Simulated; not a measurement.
# Pr2Cs2S10Sc2, r2SCAN: a self-consistent calculation at fixed positions

Program: an electronic-structure code (development build), plane waves with its own PAW datasets. The cell is a known structure type with other elements put in, at an estimated volume. It was generated, and needn't be a real material.

## Input

Lengths are in Å, energies in eV and positions fractional. Keys for the starting density, mixing and convergence are left out.

```yaml
crystal:
  lattice:
    - [3.846875, 0.0, 0.0]
    - [1.923437, -10.25315, 0.0]
    - [0.0, 0.0, -10.19585]
  atoms:
    - { symbol: Pr, position: [0.61876, 0.76248, 0.75] }
    - { symbol: Pr, position: [0.38124, 0.23752, 0.25] }
    - { symbol: Cs, position: [0.83967, 0.32066, 0.75] }
    - { symbol: Cs, position: [0.16033, 0.67934, 0.25] }
    - { symbol: S, position: [0.20246, 0.59508, 0.86131] }
    - { symbol: S, position: [0.79754, 0.40492, 0.36131] }
    - { symbol: S, position: [0.79754, 0.40492, 0.13869] }
    - { symbol: S, position: [0.20246, 0.59508, 0.63869] }
    - { symbol: S, position: [0.41471, 0.17058, 0.98492] }
    - { symbol: S, position: [0.58529, 0.82942, 0.48492] }
    - { symbol: S, position: [0.58529, 0.82942, 0.01508] }
    - { symbol: S, position: [0.41471, 0.17058, 0.51508] }
    - { symbol: S, position: [0.02047, 0.95906, 0.75] }
    - { symbol: S, position: [0.97953, 0.04094, 0.25] }
    - { symbol: Sc, position: [0.0, 0.0, 0.0] }
    - { symbol: Sc, position: [0.0, 0.0, 0.5] }
kpoints:
  mp_grid: { grid: [5, 2, 2], shift: [0.5, 0.0, 0.0] }
magnetization:
  spin_polarized: false
scf:
  occupations: { method: fermi_dirac }
  lower_state_search: standard
hamiltonian:
  pseudopotentials: { kind: paw }
  xc: r2scan
basis:
  ecutwfc: 500
```

## Result

- Free energy: -38634.4200 eV per cell, -2414.6512 eV per atom (its zero depends on the PAW datasets)
- Energy extrapolated to zero smearing: -38634.1778 eV per cell
- Valence electrons: 126
- k-points at the start of the run: 12
- Spin: not polarised

Electrons near each atom are the smooth valence density's integral over a sphere (radii in Å: Pr 1.40, Cs 1.40, S 1.32, Sc 1.40). The spheres may overlap, only waves up to 11 Å⁻¹ are summed, and the values aren't ionic charges.

| Atom | Electrons |
|---|---|
| Pr 1 | 10.41 |
| Pr 2 | 10.41 |
| Cs 3 | 6.71 |
| Cs 4 | 6.71 |
| S 5 | 5.26 |
| S 6 | 5.26 |
| S 7 | 5.26 |
| S 8 | 5.26 |
| S 9 | 5.37 |
| S 10 | 5.37 |
| S 11 | 5.37 |
| S 12 | 5.37 |
| S 13 | 5.43 |
| S 14 | 5.43 |
| Sc 15 | 9.49 |
| Sc 16 | 9.49 |

Long-wave Fourier components of the smooth valence density, as its integral over the cell times exp(-iG·r), in electrons:

| h k l | d, Å | Re | Im |
|---|---|---|---|
| 0 1 0 | 10.253 | 18.8 | 0.00 |
| 0 1 1 | 7.230 | -18.6 | 0.00 |
| 0 1 -1 | 7.230 | 18.6 | 0.00 |
| 0 2 0 | 5.127 | -3.94 | 0.00 |
| 0 0 2 | 5.098 | -7.08 | 0.00 |
| 0 2 1 | 4.580 | -1.85 | 0.00 |
| 0 2 -1 | 4.580 | 1.85 | 0.00 |
| 0 1 2 | 4.565 | 21.9 | 0.00 |
| 0 1 -2 | 4.565 | 21.9 | 0.00 |
| 1 0 0 | 3.781 | 7.30 | 0.00 |
| 1 1 0 | 3.781 | 7.30 | 0.00 |
| 0 2 2 | 3.615 | 18.9 | 0.00 |
| 0 2 -2 | 3.615 | 18.9 | 0.00 |
| 1 0 1 | 3.545 | -4.81 | 0.00 |

This state isn't known to be the ground state.
